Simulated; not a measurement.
# Si6Cl2H2, HSE06: a self-consistent calculation at fixed positions

Program: an electronic-structure code (development build), plane waves with its own PAW datasets. The cell is a known structure type with other elements put in, at an estimated volume. It was generated, and needn't be a real material.

## Input

Lengths are in Å, energies in eV and positions fractional. Keys for the starting density, mixing and convergence are left out.

```yaml
crystal:
  lattice:
    - [5.691254, 0.0, 0.0]
    - [-2.845627, 4.928775, 0.0]
    - [0.0, 0.0, 6.447846]
  atoms:
    - { symbol: Si, position: [0.69166, 0.63432, 0.0] }
    - { symbol: Si, position: [0.05734, 0.69166, 0.5] }
    - { symbol: Si, position: [0.36568, 0.05734, 0.0] }
    - { symbol: Si, position: [0.30834, 0.36568, 0.5] }
    - { symbol: Si, position: [0.94266, 0.30834, 0.0] }
    - { symbol: Si, position: [0.63432, 0.94266, 0.5] }
    - { symbol: Cl, position: [0.6667, 0.3333, 0.08] }
    - { symbol: Cl, position: [0.3334, 0.6667, 0.58] }
    - { symbol: H, position: [0.6667, 0.3333, 0.231] }
    - { symbol: H, position: [0.3334, 0.6667, 0.731] }
kpoints:
  mp_grid: { grid: [2, 2, 2], shift: [0, 0, 0] }
magnetization:
  spin_polarized: false
scf:
  occupations: { method: fermi_dirac }
hamiltonian:
  pseudopotentials: { kind: paw }
  xc: hse06
total_charge: 1
basis:
  ecutwfc: 420
```

## Result

The hybrid ran on the mesh above. Its free energy and density were then corrected to a 4×4×3 mesh, by adding the change that a PBE run showed between the two meshes.

- Free energy: -5971.9721 eV per cell, -597.1972 eV per atom (its zero depends on the PAW datasets)
- Valence electrons: 39
- k-points at the start of the run: 8
- Spin: not polarised

Electrons near each atom are the smooth valence density's integral over a sphere (radii in Å: Si 1.40, Cl 1.28, H 0.66). The spheres may overlap, only waves up to 11 Å⁻¹ are summed, and the values aren't ionic charges.

| Atom | Electrons |
|---|---|
| Si 1 | 3.96 |
| Si 2 | 3.96 |
| Si 3 | 3.96 |
| Si 4 | 3.96 |
| Si 5 | 3.96 |
| Si 6 | 3.96 |
| Cl 7 | 8.22 |
| Cl 8 | 8.22 |
| H 9 | 1.36 |
| H 10 | 1.36 |

Long-wave Fourier components of the smooth valence density, as its integral over the cell times exp(-iG·r), in electrons:

| h k l | d, Å | Re | Im |
|---|---|---|---|
| 0 1 0 | 4.929 | -6.56 | 0.00 |
| 1 0 0 | 4.929 | -6.56 | 0.00 |
| 1 -1 0 | 4.929 | -6.56 | 0.00 |
| 0 1 1 | 3.916 | -4.97 | -9.05 |
| 0 1 -1 | 3.916 | 4.97 | -9.05 |
| 1 0 1 | 3.916 | 4.97 | 9.05 |
| 1 0 -1 | 3.916 | -4.97 | 9.05 |
| 1 -1 1 | 3.916 | -4.97 | -9.05 |
| 1 -1 -1 | 3.916 | 4.97 | -9.05 |
| 0 0 2 | 3.224 | 10.0 | -6.49 |
| 1 1 0 | 2.846 | 5.23 | 0.00 |
| 1 -2 0 | 2.846 | 5.23 | 0.00 |
| 2 -1 0 | 2.846 | 5.23 | 0.00 |
| 0 1 2 | 2.698 | -1.23 | 2.67 |

This state isn't known to be the ground state.
